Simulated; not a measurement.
# In2Fe2O6, r2SCAN: a self-consistent calculation at fixed positions

Program: an electronic-structure code (development build), plane waves with its own PAW datasets. The cell is strained, with displaced atoms. It was generated, and needn't be a real material.

## Input

Lengths are in Å, energies in eV and positions fractional. Keys for the starting density, mixing and convergence are left out.

```yaml
crystal:
  lattice:
    - [3.40196, 0.002642, -0.001077]
    - [-1.698691, 2.946014, 0.003154]
    - [-0.003941, 0.011052, 12.438375]
  atoms:
    - { symbol: In, position: [0.958703, 0.937456, 0.003047] }
    - { symbol: In, position: [0.963094, 0.938433, 0.482747] }
    - { symbol: Fe, position: [0.680721, 0.324969, 0.247286] }
    - { symbol: Fe, position: [0.341257, 0.65121, 0.751625] }
    - { symbol: O, position: [0.68148, 0.299016, 0.078406] }
    - { symbol: O, position: [0.394636, 0.681616, 0.57671] }
    - { symbol: O, position: [0.662056, 0.349855, 0.431227] }
    - { symbol: O, position: [0.341705, 0.677602, 0.922413] }
    - { symbol: O, position: [0.936791, 0.971227, 0.25706] }
    - { symbol: O, position: [0.004501, 0.993463, 0.749222] }
kpoints:
  mp_grid: { grid: [6, 6, 2], shift: [0.5, 0.5, 0.5] }
magnetization:
  spin_polarized: false
scf:
  occupations: { method: cold, width: 0.0749 }
  lower_state_search: "off"
hamiltonian:
  pseudopotentials: { kind: paw }
  xc: r2scan
basis:
  ecutwfc: 500
```

## Result

- Free energy: -23601.3071 eV per cell, -2360.1307 eV per atom (its zero depends on the PAW datasets)
- Energy extrapolated to zero smearing: -23601.3046 eV per cell
- Valence electrons: 94
- k-points at the start of the run: 36
- Spin: not polarised

Electrons near each atom are the smooth valence density's integral over a sphere (radii in Å: In 1.40, Fe 1.40, O 0.95). The spheres may overlap, only waves up to 11 Å⁻¹ are summed, and the values aren't ionic charges.

| Atom | Electrons |
|---|---|
| In 1 | 11.62 |
| In 2 | 11.91 |
| Fe 3 | 15.88 |
| Fe 4 | 15.67 |
| O 5 | 5.71 |
| O 6 | 5.64 |
| O 7 | 5.80 |
| O 8 | 5.69 |
| O 9 | 5.66 |
| O 10 | 5.60 |

Long-wave Fourier components of the smooth valence density, as its integral over the cell times exp(-iG·r), in electrons:

| h k l | d, Å | Re | Im |
|---|---|---|---|
| 0 0 1 | 12.438 | 0.01 | -1.32 |
| 0 0 2 | 6.219 | -4.97 | 1.77 |
| 0 0 3 | 4.146 | -0.84 | -3.29 |
| 0 0 4 | 3.110 | 40.6 | 2.50 |
| 1 0 0 | 2.949 | 1.90 | 7.34 |
| 0 1 0 | 2.947 | 3.08 | 5.84 |
| 1 -1 0 | 2.945 | 3.99 | 1.10 |
| 1 0 1 | 2.869 | 28.8 | -3.37 |
| 0 1 1 | 2.869 | -24.3 | -2.75 |
| 1 0 -1 | 2.869 | -26.7 | 2.23 |
| 0 1 -1 | 2.867 | 25.8 | 1.70 |
| 1 -1 -1 | 2.866 | 21.9 | -1.93 |
| 1 -1 1 | 2.864 | -27.4 | 3.37 |
| 0 1 2 | 2.665 | 9.15 | 5.43 |

This state isn't known to be the ground state.
